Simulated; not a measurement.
# Al2S8P2, PBE: a self-consistent calculation at fixed positions

Program: an electronic-structure code (development build), plane waves with its own PAW datasets. The cell is strained, with displaced atoms. It was generated, and needn't be a real material.

## Input

Lengths are in Å, energies in eV and positions fractional. Keys for the starting density, mixing and convergence are left out.

```yaml
crystal:
  lattice:
    - [5.646957, 0.087677, -0.021795]
    - [0.088615, 5.548877, 0.046069]
    - [-0.03516, 0.073531, 8.971626]
  atoms:
    - { symbol: Al, position: [0.495799, 0.988117, 0.492065] }
    - { symbol: S, position: [0.203533, 0.257732, 0.117705] }
    - { symbol: S, position: [0.800484, 0.74251, 0.123109] }
    - { symbol: S, position: [0.203965, 0.740718, 0.881308] }
    - { symbol: S, position: [0.796488, 0.276973, 0.887797] }
    - { symbol: Al, position: [0.013218, 0.989024, 0.989782] }
    - { symbol: S, position: [0.75475, 0.783365, 0.634419] }
    - { symbol: S, position: [0.246169, 0.186654, 0.617727] }
    - { symbol: S, position: [0.730143, 0.219152, 0.377267] }
    - { symbol: S, position: [0.262378, 0.790264, 0.389687] }
    - { symbol: P, position: [0.017731, 0.485397, 0.997568] }
    - { symbol: P, position: [0.002902, 0.00364, 0.502258] }
kpoints:
  mp_grid: { grid: [3, 3, 2], shift: [0.5, 0.5, 0.0] }
magnetization:
  spin_polarized: false
scf:
  occupations: { method: fermi_dirac, width: 0.0157 }
  lower_state_search: "off"
hamiltonian:
  pseudopotentials: { kind: paw }
  xc: pbe
basis:
  ecutwfc: 420
```

## Result

- Free energy: -9807.0690 eV per cell, -817.2557 eV per atom (its zero depends on the PAW datasets)
- Energy extrapolated to zero smearing: -9807.0690 eV per cell
- Valence electrons: 64
- k-points at the start of the run: 10
- Spin: not polarised

Electrons near each atom are the smooth valence density's integral over a sphere (radii in Å: Al 1.40, S 1.32, P 1.39). The spheres may overlap, only waves up to 11 Å⁻¹ are summed, and the values aren't ionic charges.

| Atom | Electrons |
|---|---|
| Al 1 | 3.39 |
| S 2 | 5.67 |
| S 3 | 5.42 |
| S 4 | 5.64 |
| S 5 | 5.60 |
| Al 6 | 3.18 |
| S 7 | 5.36 |
| S 8 | 5.60 |
| S 9 | 5.40 |
| S 10 | 5.58 |
| P 11 | 5.74 |
| P 12 | 5.13 |

Long-wave Fourier components of the smooth valence density, as the integral over the cell of the density times exp(-iG·r), in electrons:

| h k l | d, Å | Re | Im |
|---|---|---|---|
| 0 0 1 | 8.970 | 0.37 | 0.37 |
| 1 0 0 | 5.645 | 12.1 | -0.64 |
| 0 1 0 | 5.546 | 6.89 | 0.20 |
| 1 0 -1 | 4.795 | 7.10 | -0.65 |
| 1 0 1 | 4.760 | 7.35 | 1.11 |
| 0 1 1 | 4.753 | -11.4 | -0.23 |
| 0 1 -1 | 4.683 | -9.67 | -0.60 |
| 0 0 2 | 4.485 | 11.2 | 0.12 |
| 1 1 0 | 4.020 | -0.36 | -1.22 |
| 1 -1 0 | 3.895 | -0.67 | -1.13 |
| 1 1 1 | 3.677 | -2.41 | 0.50 |
| 1 1 -1 | 3.660 | -3.76 | 0.66 |
| 1 -1 -1 | 3.596 | -2.77 | 0.43 |
| 1 -1 1 | 3.550 | -2.11 | 1.25 |

This state isn't known to be the ground state.
